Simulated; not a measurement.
# Rb2Lu2O4, a composed functional: a self-consistent calculation at fixed positions

Program: an electronic-structure code (development build), plane waves with its own PAW datasets. The cell is strained, with displaced atoms. It was generated, and needn't be a real material.

## Input

Lengths are in Å, energies in eV and positions fractional. Keys for the starting density, mixing and convergence are left out.

```yaml
crystal:
  lattice:
    - [5.156222, 2.965372, -0.018531]
    - [-1.732404, 2.989038, 0.011323]
    - [1.690715, 0.996828, 6.53265]
  atoms:
    - { symbol: Rb, position: [0.00304, 0.999164, 0.006575] }
    - { symbol: Rb, position: [0.496792, 0.498447, 0.00333] }
    - { symbol: Lu, position: [0.996661, 0.49989, 0.501198] }
    - { symbol: Lu, position: [0.500444, 0.009338, 0.499677] }
    - { symbol: O, position: [0.276025, 0.495269, 0.671288] }
    - { symbol: O, position: [0.771967, 0.010112, 0.661166] }
    - { symbol: O, position: [0.226939, 0.004793, 0.332934] }
    - { symbol: O, position: [0.712685, 0.497709, 0.333874] }
kpoints:
  mp_grid: { grid: [3, 5, 3], shift: [0.0, 0.0, 0.5] }
magnetization:
  spin_polarized: false
scf:
  occupations: { method: fermi_dirac, width: 0.0466 }
  lower_state_search: "off"
hamiltonian:
  pseudopotentials: { kind: paw }
  xc:
    exchange: { pbe: { weight: 1.0, kappa: 0.6, mu: 0.1886 } }
    correlation: lyp
basis:
  ecutwfc: 420
```

## Result

- Free energy: -38108.9166 eV per cell, -4763.6146 eV per atom (its zero depends on the PAW datasets)
- Energy extrapolated to zero smearing: -38108.9166 eV per cell
- Valence electrons: 92
- k-points at the start of the run: 23
- Spin: not polarised

Electrons near each atom are the smooth valence density's integral over a sphere (radii in Å: Rb 1.40, Lu 1.40, O 0.95). The spheres may overlap, only waves up to 11 Å⁻¹ are summed, and the values aren't ionic charges.

| Atom | Electrons |
|---|---|
| Rb 1 | 7.51 |
| Rb 2 | 7.51 |
| Lu 3 | 23.05 |
| Lu 4 | 23.14 |
| O 5 | 5.67 |
| O 6 | 5.70 |
| O 7 | 5.68 |
| O 8 | 5.69 |

Long-wave Fourier components of the smooth valence density, as its integral over the cell times exp(-iG·r), in electrons:

| h k l | d, Å | Re | Im |
|---|---|---|---|
| 0 0 1 | 6.539 | -42.2 | -0.35 |
| 1 0 0 | 5.702 | -0.68 | 0.15 |
| 1 0 1 | 5.072 | 0.35 | -0.71 |
| 1 0 -1 | 3.795 | 0.20 | -1.28 |
| 0 1 0 | 3.455 | -0.03 | -1.81 |
| 0 0 2 | 3.269 | 35.5 | -0.77 |
| 1 0 2 | 3.266 | 0.68 | 0.02 |
| 0 1 1 | 3.063 | -0.02 | 0.92 |
| 0 1 -1 | 3.046 | -0.41 | 1.75 |
| 1 -1 0 | 2.961 | -22.9 | -1.28 |
| 1 1 0 | 2.948 | -22.7 | 0.78 |
| 2 0 1 | 2.938 | -22.5 | -0.65 |
| 1 1 1 | 2.856 | 24.5 | -1.08 |
| 1 -1 1 | 2.855 | 24.6 | 0.35 |

This state isn't known to be the ground state.
